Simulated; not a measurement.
# B2Sn5Rh6, PBE: a self-consistent calculation at fixed positions

Program: an electronic-structure code (development build), plane waves with its own PAW datasets. The cell is strained, with displaced atoms. It was generated, and needn't be a real material.

## Input

Lengths are in Å, energies in eV and positions fractional. Keys for the starting density, mixing and convergence are left out.

```yaml
crystal:
  lattice:
    - [3.166994, 5.725485, 0.197756]
    - [-3.047904, 5.656728, 0.069878]
    - [0.10884, 0.131516, 5.720263]
  atoms:
    - { symbol: B, position: [0.002025, 0.002459, 0.506256] }
    - { symbol: Sn, position: [0.003551, 0.597757, 0.997571] }
    - { symbol: Sn, position: [0.596046, 0.401941, 0.001347] }
    - { symbol: Sn, position: [0.400946, 0.003856, 0.998379] }
    - { symbol: B, position: [0.991964, 0.003799, 0.00137] }
    - { symbol: Sn, position: [0.329769, 0.33543, 0.497215] }
    - { symbol: Sn, position: [0.666409, 0.667613, 0.493296] }
    - { symbol: Rh, position: [0.25688, 0.741312, 0.247323] }
    - { symbol: Rh, position: [0.749096, 0.995473, 0.745945] }
    - { symbol: Rh, position: [0.001402, 0.256579, 0.253935] }
    - { symbol: Rh, position: [0.249744, 0.753913, 0.746909] }
    - { symbol: Rh, position: [0.748688, 0.996551, 0.248856] }
    - { symbol: Rh, position: [0.999597, 0.257757, 0.749758] }
kpoints:
  mp_grid: { grid: [4, 4, 3], shift: [0.0, 0.0, 0.5] }
magnetization:
  spin_polarized: false
scf:
  occupations: { method: fermi_dirac }
  lower_state_search: "off"
hamiltonian:
  pseudopotentials: { kind: paw }
  xc: pbe
basis:
  ecutwfc: 420
```

## Result

- Free energy: -68854.8366 eV per cell, -5296.5259 eV per atom (its zero depends on the PAW datasets)
- Energy extrapolated to zero smearing: -68854.7767 eV per cell
- Valence electrons: 178
- k-points at the start of the run: 26
- Spin: not polarised

Electrons near each atom are the smooth valence density's integral over a sphere (radii in Å: B 1.15, Sn 1.40, Rh 1.40). The spheres may overlap, only waves up to 11 Å⁻¹ are summed, and the values aren't ionic charges.

| Atom | Electrons |
|---|---|
| B 1 | 3.16 |
| Sn 2 | 12.55 |
| Sn 3 | 12.58 |
| Sn 4 | 12.50 |
| B 5 | 3.27 |
| Sn 6 | 12.28 |
| Sn 7 | 12.29 |
| Rh 8 | 16.67 |
| Rh 9 | 16.64 |
| Rh 10 | 16.64 |
| Rh 11 | 16.69 |
| Rh 12 | 16.65 |
| Rh 13 | 16.65 |

Long-wave Fourier components of the smooth valence density, as its integral over the cell times exp(-iG·r), in electrons:

| h k l | d, Å | Re | Im |
|---|---|---|---|
| 0 0 1 | 5.712 | 10.9 | -0.43 |
| 1 1 0 | 5.686 | 12.8 | 0.33 |
| 1 0 0 | 5.497 | 14.5 | -0.56 |
| 0 1 0 | 5.405 | 13.2 | 0.47 |
| 1 1 1 | 4.125 | 4.08 | 0.75 |
| 1 0 1 | 4.078 | 3.32 | 0.80 |
| 0 1 -1 | 3.950 | 3.48 | -1.39 |
| 1 1 -1 | 3.940 | 3.56 | 0.61 |
| 0 1 1 | 3.903 | 3.42 | 1.26 |
| 1 0 -1 | 3.854 | 2.87 | -1.42 |
| 2 1 0 | 3.265 | -15.5 | -28.0 |
| 1 2 0 | 3.207 | -15.4 | 29.2 |
| 1 -1 0 | 3.105 | -13.8 | 27.7 |
| 2 1 1 | 2.911 | -25.9 | 16.7 |

This state isn't known to be the ground state.
